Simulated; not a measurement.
# Cl6Ga2, a composed functional: a self-consistent calculation at fixed positions

Program: an electronic-structure code (development build), plane waves with its own PAW datasets. The cell is a crystal's, with a point defect. It was generated, and needn't be a real material.

## Input

Lengths are in Å, energies in eV and positions fractional. Keys for the starting density, mixing and convergence are left out.

```yaml
crystal:
  lattice:
    - [0.070762, 6.801378, 0.022999]
    - [5.761231, -3.339021, -0.191442]
    - [-1.597919, 3.362267, -5.559037]
  atoms:
    - { symbol: Cl, position: [0.759806, 0.004284, 0.030199] }
    - { symbol: Cl, position: [0.257278, 0.983737, 0.99761] }
    - { symbol: Cl, position: [0.315484, 0.195073, 0.578733] }
    - { symbol: Ga, position: [0.701703, 0.846522, 0.456467] }
    - { symbol: Cl, position: [0.142277, 0.565874, 0.225264] }
    - { symbol: Cl, position: [0.828946, 0.458196, 0.798131] }
    - { symbol: Ga, position: [0.315393, 0.90625, 0.257705] }
    - { symbol: Cl, position: [0.705696, 0.09239, 0.757747] }
kpoints:
  mp_grid: { grid: [3, 3, 3], shift: [0.5, 0.5, 0.5] }
magnetization:
  spin_polarized: false
scf:
  occupations: { method: methfessel_paxton, width: 0.0622 }
  lower_state_search: "off"
hamiltonian:
  pseudopotentials: { kind: paw }
  xc: { exchange: r2scan, correlation: pbe }
basis:
  ecutwfc: 500
```

## Result

- Free energy: -14082.8662 eV per cell, -1760.3583 eV per atom (its zero depends on the PAW datasets)
- Energy extrapolated to zero smearing: -14082.8662 eV per cell
- Valence electrons: 68
- k-points at the start of the run: 14
- Spin: not polarised

Electrons near each atom are the smooth valence density's integral over a sphere (radii in Å: Cl 1.28, Ga 1.40). The spheres may overlap, only waves up to 11 Å⁻¹ are summed, and the values aren't ionic charges.

| Atom | Electrons |
|---|---|
| Cl 1 | 6.24 |
| Cl 2 | 6.29 |
| Cl 3 | 6.25 |
| Ga 4 | 12.03 |
| Cl 5 | 6.43 |
| Cl 6 | 6.16 |
| Ga 7 | 12.60 |
| Cl 8 | 6.57 |

Long-wave Fourier components of the smooth valence density, as its integral over the cell times exp(-iG·r), in electrons:

| h k l | d, Å | Re | Im |
|---|---|---|---|
| 0 0 1 | 5.618 | -2.15 | -7.28 |
| 0 1 0 | 5.612 | 23.1 | 8.28 |
| 1 0 0 | 5.520 | -5.31 | 1.00 |
| 1 -1 1 | 5.409 | -10.4 | 1.07 |
| 1 0 1 | 4.927 | -10.8 | -2.53 |
| 1 -1 0 | 4.894 | -11.5 | 1.03 |
| 0 1 -1 | 4.589 | -16.2 | 2.22 |
| 0 1 1 | 3.550 | 14.4 | -10.2 |
| 2 -1 1 | 3.400 | 26.3 | 1.44 |
| 1 1 0 | 3.383 | -11.7 | -2.44 |
| 1 0 -1 | 3.375 | 19.2 | -6.48 |
| 1 -1 2 | 3.334 | 20.4 | 6.76 |
| 1 -2 1 | 3.321 | -14.1 | 3.62 |
| 1 1 1 | 2.992 | 7.33 | -2.62 |

This state isn't known to be the ground state.
